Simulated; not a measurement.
# Mg2Ge2Ba, r2SCAN: a self-consistent calculation at fixed positions

Program: an electronic-structure code (development build), plane waves with its own PAW datasets. The cell matches entry 7222655 of the Crystallography Open Database, at 0.965 times its volume per atom.

## Input

Lengths are in Å, energies in eV and positions fractional. Keys for the starting density, mixing and convergence are left out.

```yaml
crystal:
  lattice:
    - [-2.30708719, 2.30708719, 5.59728006]
    - [2.30708719, -2.30708719, 5.59728006]
    - [2.30708719, 2.30708719, -5.59728006]
  atoms:
    - { symbol: Mg, position: [0.75, 0.25, 0.5] }
    - { symbol: Mg, position: [0.25, 0.75, 0.5] }
    - { symbol: Ge, position: [0.386, 0.386, 0.0] }
    - { symbol: Ge, position: [0.614, 0.614, 0.0] }
    - { symbol: Ba, position: [0.0, 0.0, 0.0] }
kpoints:
  mp_grid: { grid: [4, 4, 6], shift: [0.5, 0.5, 0.0] }
magnetization:
  spin_polarized: false
scf:
  occupations: { method: gaussian, width: 0.0148 }
  lower_state_search: "off"
hamiltonian:
  pseudopotentials: { kind: paw }
  xc: r2scan
basis:
  ecutwfc: 500
```

## Result

- Free energy: -18425.8386 eV per cell, -3685.1677 eV per atom (its zero depends on the PAW datasets)
- Energy extrapolated to zero smearing: -18425.8384 eV per cell
- Valence electrons: 58
- k-points at the start of the run: 32
- Spin: not polarised

Electrons near each atom are the smooth valence density's integral over a sphere (radii in Å: Mg 1.40, Ge 1.40, Ba 1.40). The spheres may overlap, only waves up to 11 Å⁻¹ are summed, and the values aren't ionic charges.

| Atom | Electrons |
|---|---|
| Mg 1 | 8.99 |
| Mg 2 | 8.99 |
| Ge 3 | 13.04 |
| Ge 4 | 13.04 |
| Ba 5 | 7.38 |

Long-wave Fourier components of the smooth valence density, as its integral over the cell times exp(-iG·r), in electrons:

| h k l | d, Å | Re | Im |
|---|---|---|---|
| 1 1 -1 | 5.597 | -7.11 | 0.00 |
| 0 1 0 | 4.266 | -11.8 | 0.00 |
| 0 1 -1 | 4.266 | -11.8 | 0.00 |
| 1 0 0 | 4.266 | -11.8 | 0.00 |
| 1 0 -1 | 4.266 | -11.8 | 0.00 |
| 0 0 1 | 3.263 | 9.48 | 0.00 |
| 1 -1 0 | 3.263 | 9.48 | 0.00 |
| 1 2 -2 | 2.901 | 13.8 | 0.00 |
| 1 2 -1 | 2.901 | 13.8 | 0.00 |
| 2 1 -2 | 2.901 | 13.8 | 0.00 |
| 2 1 -1 | 2.901 | 13.8 | 0.00 |
| 0 2 -1 | 2.819 | 19.3 | 0.00 |
| 1 1 0 | 2.819 | 19.3 | 0.00 |
| 1 1 -2 | 2.819 | 19.3 | 0.00 |

This state isn't known to be the ground state.
